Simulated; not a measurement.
# CoSiAu2S4, PBE: a self-consistent calculation at fixed positions

Program: an electronic-structure code (development build), plane waves with its own PAW datasets. The cell is a known structure type with other elements put in, then strained and with its atoms displaced. It was generated, and needn't be a real material.

## Input

Lengths are in Å, energies in eV and positions fractional. Keys for the starting density, mixing and convergence are left out.

```yaml
crystal:
  lattice:
    - [-0.038859, 5.373797, 0.023008]
    - [5.477977, -0.038859, 0.017775]
    - [2.702143, 2.644926, -5.355582]
  atoms:
    - { symbol: Co, position: [0.997367, 0.993307, 0.013069] }
    - { symbol: Si, position: [0.506835, 0.499597, 0.997104] }
    - { symbol: Au, position: [0.744321, 0.245385, 0.500495] }
    - { symbol: Au, position: [0.251607, 0.753593, 0.48764] }
    - { symbol: S, position: [0.387437, 0.376352, 0.759764] }
    - { symbol: S, position: [0.595273, 0.130891, 0.259683] }
    - { symbol: S, position: [0.851887, 0.851891, 0.753448] }
    - { symbol: S, position: [0.14509, 0.607348, 0.241643] }
kpoints:
  mp_grid: { grid: [4, 4, 4], shift: [0.0, 0.0, 0.0] }
magnetization:
  spin_polarized: false
scf:
  occupations: { method: fermi_dirac }
  lower_state_search: "off"
hamiltonian:
  pseudopotentials: { kind: paw }
  xc: pbe
basis:
  ecutwfc: 420
```

## Result

- Free energy: -35668.3685 eV per cell, -4458.5461 eV per atom (its zero depends on the PAW datasets)
- Energy extrapolated to zero smearing: -35668.2266 eV per cell
- Valence electrons: 83
- k-points at the start of the run: 36
- Spin: not polarised

Electrons near each atom are the smooth valence density's integral over a sphere (radii in Å: Co 1.39, Si 1.40, Au 1.40, S 1.32). The spheres may overlap, only waves up to 11 Å⁻¹ are summed, and the values aren't ionic charges.

| Atom | Electrons |
|---|---|
| Co 1 | 16.28 |
| Si 2 | 3.67 |
| Au 3 | 18.13 |
| Au 4 | 18.13 |
| S 5 | 5.52 |
| S 6 | 5.64 |
| S 7 | 5.55 |
| S 8 | 5.58 |

Long-wave Fourier components of the smooth valence density, as its integral over the cell times exp(-iG·r), in electrons:

| h k l | d, Å | Re | Im |
|---|---|---|---|
| 0 0 1 | 5.376 | -14.0 | -2.40 |
| 0 1 0 | 4.894 | 12.5 | 0.60 |
| 0 1 1 | 4.868 | 11.6 | -0.46 |
| 1 0 0 | 4.823 | 10.3 | 0.00 |
| 1 0 1 | 4.790 | 10.6 | -1.16 |
| 1 -1 0 | 3.864 | -12.1 | -0.91 |
| 1 1 1 | 3.808 | -12.0 | -1.82 |
| 1 -1 -1 | 3.140 | 38.2 | -10.9 |
| 1 -1 1 | 3.135 | 38.5 | 10.7 |
| 1 1 0 | 3.123 | 37.1 | 12.0 |
| 1 1 2 | 3.092 | 38.0 | -9.87 |
| 0 1 -1 | 3.008 | 10.3 | 1.80 |
| 1 0 -1 | 2.993 | 14.2 | 0.87 |
| 0 1 2 | 2.990 | 11.3 | -1.40 |

This state isn't known to be the ground state.
